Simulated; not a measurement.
# F4Fe2H2, PBEsol +U with spin-orbit coupling: a self-consistent calculation at fixed positions

Program: an electronic-structure code (development build), plane waves with its own PAW datasets. The cell is a known structure type with other elements put in, at an estimated volume. It was generated, and needn't be a real material.

## Input

Lengths are in Å, energies in eV and positions fractional. Keys for the starting density, mixing and convergence are left out.

```yaml
crystal:
  lattice:
    - [3.24319683, 0.0, 0.0]
    - [1.62159892, -6.58116231, 0.0]
    - [0.0, 0.0, -4.07505599]
  atoms:
    - { symbol: F, position: [0.074, 0.852, 0.718] }
    - { symbol: F, position: [0.926, 0.148, 0.218] }
    - { symbol: F, position: [0.294, 0.412, 0.736] }
    - { symbol: F, position: [0.706, 0.588, 0.236] }
    - { symbol: Fe, position: [0.678, 0.644, 0.75], spin: 4, spin_axis: [0.97914, -0.14673, 0.14054] }
    - { symbol: Fe, position: [0.322, 0.356, 0.25], spin: 4, spin_axis: [0.97914, -0.14673, 0.14054] }
    - { symbol: H, position: [0.523, 0.954, 0.542] }
    - { symbol: H, position: [0.477, 0.046, 0.042] }
kpoints:
  mp_grid: { grid: [6, 3, 5], shift: [0.5, 0.0, 0.5] }
magnetization:
  noncollinear: true
  spin_orbit: true
scf:
  occupations: { method: fermi_dirac, width: 0.0153 }
hamiltonian:
  pseudopotentials: { kind: paw_fr }
  xc: pbesol
  hubbard:
    projectors: all-electron-ortho-atomic
    sites: [{ species: Fe, l: d, u_eff: 2.12 }]
basis:
  ecutwfc: 420
```

## Result

- Free energy: -12124.1060 eV per cell, -1515.5132 eV per atom (its zero depends on the PAW datasets)
- Energy extrapolated to zero smearing: -12124.1060 eV per cell
- Valence electrons: 62
- k-points at the start of the run: 90
- Spin: spinor wavefunctions
- Total spin moment of the cell: about (0.0, 0.1, 0.0) μB

Electrons near each atom are the smooth valence density's integral over a sphere (radii in Å: F 0.96, Fe 1.40, H 0.66). The spheres may overlap, only waves up to 11 Å⁻¹ are summed, and the values aren't ionic charges. The spin moments are the program's own, under a smooth weight round each atom that overlaps its neighbours', so an atom can show some of a neighbour's spin and they needn't add up to the total.

| Atom | Electrons | Spin moment (x, y, z), μB |
|---|---|---|
| F 1 | 6.64 | 0.09, 0.00, -0.07 |
| F 2 | 6.64 | -0.09, 0.00, 0.07 |
| F 3 | 6.72 | -0.09, 0.01, 0.06 |
| F 4 | 6.72 | 0.09, 0.01, -0.06 |
| Fe 5 | 15.26 | 2.75, 0.07, -1.96 |
| Fe 6 | 15.26 | -2.76, 0.05, 1.95 |
| H 7 | 0.44 | -0.28, 0.00, 0.20 |
| H 8 | 0.44 | 0.28, 0.00, -0.20 |

Eigenvalues of the Hubbard occupation matrices (spin and orbital together):

- Fe 5 3d: 0.03 0.07 0.11 0.14 0.98 0.99 0.99 0.99 1.00 1.00
- Fe 6 3d: 0.03 0.07 0.11 0.14 0.98 0.99 0.99 0.99 1.00 1.00

Long-wave Fourier components of the smooth valence density, as its integral over the cell times exp(-iG·r), in electrons:

| h k l | d, Å | Re | Im |
|---|---|---|---|
| 0 1 0 | 6.581 | -19.5 | 0.00 |
| 0 1 1 | 3.465 | -22.2 | -1.67 |
| 0 1 -1 | 3.465 | 22.2 | -1.67 |
| 0 2 0 | 3.291 | -2.75 | 0.00 |
| 1 1 0 | 3.149 | -4.30 | 0.03 |
| 1 0 0 | 3.149 | -4.30 | 0.03 |
| 1 2 0 | 2.608 | 28.6 | -0.03 |
| 1 -1 0 | 2.608 | 28.6 | -0.03 |
| 0 2 1 | 2.560 | 1.87 | -3.14 |
| 0 2 -1 | 2.560 | -1.87 | -3.14 |
| 1 1 1 | 2.492 | 4.79 | -1.52 |
| 1 1 -1 | 2.492 | -4.63 | -1.55 |
| 1 0 1 | 2.492 | -4.79 | 1.52 |
| 1 0 -1 | 2.492 | 4.63 | 1.55 |

This state isn't known to be the ground state.
